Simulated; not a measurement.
# Eu8Ge4, a composed functional: a self-consistent calculation at fixed positions

Program: an electronic-structure code (development build), plane waves with its own PAW datasets. The cell matches entry 1531854 of the Crystallography Open Database, at 0.987 times its volume per atom.

## Input

Lengths are in Å, energies in eV and positions fractional. Keys for the starting density, mixing and convergence are left out.

```yaml
crystal:
  lattice:
    - [7.83420755, 0.0, 0.0]
    - [0.0, 5.05455226, 0.0]
    - [0.0, 0.0, 9.37436756]
  atoms:
    - { symbol: Eu, position: [0.0196, 0.25, 0.6863] }
    - { symbol: Eu, position: [0.4804, 0.75, 0.1863] }
    - { symbol: Eu, position: [0.5196, 0.25, 0.8137] }
    - { symbol: Eu, position: [0.9804, 0.75, 0.3137] }
    - { symbol: Ge, position: [0.247, 0.25, 0.404] }
    - { symbol: Ge, position: [0.253, 0.75, 0.904] }
    - { symbol: Ge, position: [0.747, 0.25, 0.096] }
    - { symbol: Ge, position: [0.753, 0.75, 0.596] }
    - { symbol: Eu, position: [0.1545, 0.25, 0.0791] }
    - { symbol: Eu, position: [0.3455, 0.75, 0.5791] }
    - { symbol: Eu, position: [0.6545, 0.25, 0.4209] }
    - { symbol: Eu, position: [0.8455, 0.75, 0.9209] }
kpoints:
  mp_grid: { grid: [3, 4, 2], shift: [0.0, 0.5, 0.0] }
magnetization:
  spin_polarized: false
scf:
  occupations: { method: fermi_dirac, width: 0.0445 }
  lower_state_search: "off"
hamiltonian:
  pseudopotentials: { kind: paw }
  xc: { exchange: { rpw86: 0.17, rpbe: 0.83 }, correlation: lyp }
basis:
  ecutwfc: 420
```

## Result

- Free energy: -87401.6123 eV per cell, -7283.4677 eV per atom (its zero depends on the PAW datasets)
- Energy extrapolated to zero smearing: -87401.3304 eV per cell
- Valence electrons: 192
- k-points at the start of the run: 8
- Spin: not polarised

Electrons near each atom are the smooth valence density's integral over a sphere (radii in Å: Eu 1.40, Ge 1.40). The spheres may overlap, only waves up to 11 Å⁻¹ are summed, and the values aren't ionic charges.

| Atom | Electrons |
|---|---|
| Eu 1 | 14.73 |
| Eu 2 | 14.73 |
| Eu 3 | 14.73 |
| Eu 4 | 14.73 |
| Ge 5 | 12.93 |
| Ge 6 | 12.93 |
| Ge 7 | 12.93 |
| Ge 8 | 12.93 |
| Eu 9 | 14.81 |
| Eu 10 | 14.81 |
| Eu 11 | 14.81 |
| Eu 12 | 14.81 |

Long-wave Fourier components of the smooth valence density, as its integral over the cell times exp(-iG·r), in electrons:

| h k l | d, Å | Re | Im |
|---|---|---|---|
| 1 0 1 | 6.011 | 5.51 | 0.00 |
| 1 0 -1 | 6.011 | 5.51 | 0.00 |
| 0 0 2 | 4.687 | 9.29 | 0.00 |
| 0 1 1 | 4.449 | -4.16 | 0.00 |
| 0 1 -1 | 4.449 | 4.16 | 0.00 |
| 1 0 2 | 4.022 | 5.01 | 0.00 |
| 1 0 -2 | 4.022 | -5.01 | 0.00 |
| 2 0 0 | 3.917 | -16.2 | 0.00 |
| 1 1 1 | 3.869 | 5.04 | 0.00 |
| 1 1 -1 | 3.869 | 5.04 | 0.00 |
| 1 -1 1 | 3.869 | -5.04 | 0.00 |
| 1 -1 -1 | 3.869 | -5.04 | 0.00 |
| 2 0 1 | 3.614 | -10.8 | 0.00 |
| 2 0 -1 | 3.614 | 10.8 | 0.00 |

A later search on this cell and these settings reached a state 28 meV per atom lower, so the state above isn't the ground state.
